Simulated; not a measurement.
# Mg2Rh4O8, a composed functional: a self-consistent calculation at fixed positions

Program: an electronic-structure code (development build), plane waves with its own PAW datasets. The cell is a known structure type with other elements put in, at an estimated volume. It was generated, and needn't be a real material.

## Input

Lengths are in Å, energies in eV and positions fractional. Keys for the starting density, mixing and convergence are left out.

```yaml
crystal:
  lattice:
    - [0.0, 4.19882781, 4.19882781]
    - [4.19882781, 0.0, 4.19882781]
    - [4.19882781, 4.19882781, 0.0]
  atoms:
    - { symbol: Mg, position: [0.125, 0.125, 0.125] }
    - { symbol: Mg, position: [0.875, 0.875, 0.875] }
    - { symbol: Rh, position: [0.5, 0.5, 0.5] }
    - { symbol: Rh, position: [0.0, 0.5, 0.5] }
    - { symbol: Rh, position: [0.5, 0.5, 0.0] }
    - { symbol: Rh, position: [0.5, 0.0, 0.5] }
    - { symbol: O, position: [0.2606, 0.2606, 0.2606] }
    - { symbol: O, position: [0.2818, 0.7394, 0.7394] }
    - { symbol: O, position: [0.2606, 0.2606, 0.7182] }
    - { symbol: O, position: [0.7394, 0.2818, 0.7394] }
    - { symbol: O, position: [0.7182, 0.2606, 0.2606] }
    - { symbol: O, position: [0.7394, 0.7394, 0.7394] }
    - { symbol: O, position: [0.2606, 0.7182, 0.2606] }
    - { symbol: O, position: [0.7394, 0.7394, 0.2818] }
kpoints:
  mp_grid: { grid: [4, 4, 4], shift: [0.0, 0.0, 0.0] }
magnetization:
  spin_polarized: false
scf:
  occupations: { method: fermi_dirac }
  lower_state_search: "off"
hamiltonian:
  pseudopotentials: { kind: paw }
  xc: { exchange: rpbe, correlation: pbe }
basis:
  ecutwfc: 420
```

## Result

- Free energy: -34044.8005 eV per cell, -2431.7715 eV per atom (its zero depends on the PAW datasets)
- Energy extrapolated to zero smearing: -34044.7998 eV per cell
- Valence electrons: 136
- k-points at the start of the run: 8
- Spin: not polarised

Electrons near each atom are the smooth valence density's integral over a sphere (radii in Å: Mg 1.40, Rh 1.40, O 0.95). The spheres may overlap, only waves up to 11 Å⁻¹ are summed, and the values aren't ionic charges.

| Atom | Electrons |
|---|---|
| Mg 1 | 9.77 |
| Mg 2 | 9.77 |
| Rh 3 | 16.93 |
| Rh 4 | 16.93 |
| Rh 5 | 16.93 |
| Rh 6 | 16.93 |
| O 7 | 5.78 |
| O 8 | 5.78 |
| O 9 | 5.78 |
| O 10 | 5.78 |
| O 11 | 5.78 |
| O 12 | 5.78 |
| O 13 | 5.78 |
| O 14 | 5.78 |

Long-wave Fourier components of the smooth valence density, as its integral over the cell times exp(-iG·r), in electrons:

| h k l | d, Å | Re | Im |
|---|---|---|---|
| 0 0 1 | 4.848 | -20.3 | 0.00 |
| 0 1 0 | 4.848 | -20.3 | 0.00 |
| 1 0 0 | 4.848 | -20.3 | 0.00 |
| 1 1 1 | 4.848 | 20.3 | 0.00 |
| 0 1 -1 | 2.969 | 14.7 | 0.00 |
| 1 0 -1 | 2.969 | 14.7 | 0.00 |
| 1 1 2 | 2.969 | -14.7 | 0.00 |
| 1 2 1 | 2.969 | -14.7 | 0.00 |
| 1 -1 0 | 2.969 | 14.7 | 0.00 |
| 2 1 1 | 2.969 | -14.7 | 0.00 |
| 0 1 2 | 2.532 | -26.6 | 0.00 |
| 0 2 1 | 2.532 | -26.6 | 0.00 |
| 1 0 2 | 2.532 | -26.6 | 0.00 |
| 1 1 -1 | 2.532 | 26.6 | 0.00 |

This state isn't known to be the ground state.
